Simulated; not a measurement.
# N2Ti2I2, r2SCAN: a self-consistent calculation at fixed positions

Program: an electronic-structure code (development build), plane waves with its own PAW datasets. The cell is a slab in vacuum. It was generated, and needn't be a real material.

## Input

Lengths are in Å, energies in eV and positions fractional. Keys for the starting density, mixing and convergence are left out.

```yaml
crystal:
  lattice:
    - [8.640443, 0.0, 0.0]
    - [-0.191422, 3.921441, 0.0]
    - [0.0, 0.0, 18.81828586]
  atoms:
    - { symbol: "N", position: [0.97092, 0.014657, 0.45168832] }
    - { symbol: "N", position: [0.036517, 0.509832, 0.54721504] }
    - { symbol: Ti, position: [0.064952, 0.999547, 0.54355483], spin: 1.0 }
    - { symbol: Ti, position: [0.918044, 0.482279, 0.45297055], spin: 1.0 }
    - { symbol: I, position: [0.307911, 0.99191, 0.45294214] }
    - { symbol: I, position: [0.67032, 0.520917, 0.54831168] }
kpoints:
  mp_grid: { grid: [2, 5, 1], shift: [0.5, 0.0, 0.0] }
magnetization:
  spin_polarized: true
scf:
  occupations: { method: fermi_dirac, width: 0.0199 }
hamiltonian:
  pseudopotentials: { kind: paw }
  xc: r2scan
efield:
  axis: 3
  dipole_correction: true
  amplitude: 0.054
basis:
  ecutwfc: 500
```

## Result

- Free energy: -20837.8799 eV per cell, -3472.9800 eV per atom (its zero depends on the PAW datasets)
- Energy extrapolated to zero smearing: -20837.8799 eV per cell
- Valence electrons: 68
- k-points at the start of the run: 5
- Spin: collinear, with every site's spin moment under 0.01 μB

Electrons near each atom are the smooth valence density's integral over a sphere (radii in Å: N 1.02, Ti 1.40, I 1.40). The spheres may overlap, only waves up to 11 Å⁻¹ are summed, and the values aren't ionic charges.

| Atom | Electrons |
|---|---|
| N 1 | 4.92 |
| N 2 | 4.88 |
| Ti 3 | 11.37 |
| Ti 4 | 11.10 |
| I 5 | 15.11 |
| I 6 | 15.08 |

Long-wave Fourier components of the smooth valence density, as the integral over the cell of the density times exp(-iG·r), in electrons:

| h k l | d, Å | Re | Im |
|---|---|---|---|
| 0 0 1 | 18.818 | -64.2 | -0.15 |
| 0 0 2 | 9.409 | 53.5 | 0.25 |
| 1 0 0 | 8.630 | 15.7 | -0.14 |
| 1 0 1 | 7.845 | -20.2 | -0.53 |
| 1 0 -1 | 7.845 | -9.66 | 0.89 |
| 1 0 2 | 6.360 | 22.4 | 0.97 |
| 1 0 -2 | 6.360 | 3.32 | -1.55 |
| 0 0 3 | 6.273 | -38.2 | -0.28 |
| 1 0 3 | 5.074 | -21.7 | -1.09 |
| 1 0 -3 | 5.074 | 2.35 | 1.98 |
| 0 0 4 | 4.705 | 21.3 | 0.24 |
| 2 0 0 | 4.315 | 1.86 | -1.51 |
| 2 0 1 | 4.206 | 8.66 | 2.38 |
| 2 0 -1 | 4.206 | -12.4 | 0.50 |

This state isn't known to be the ground state.
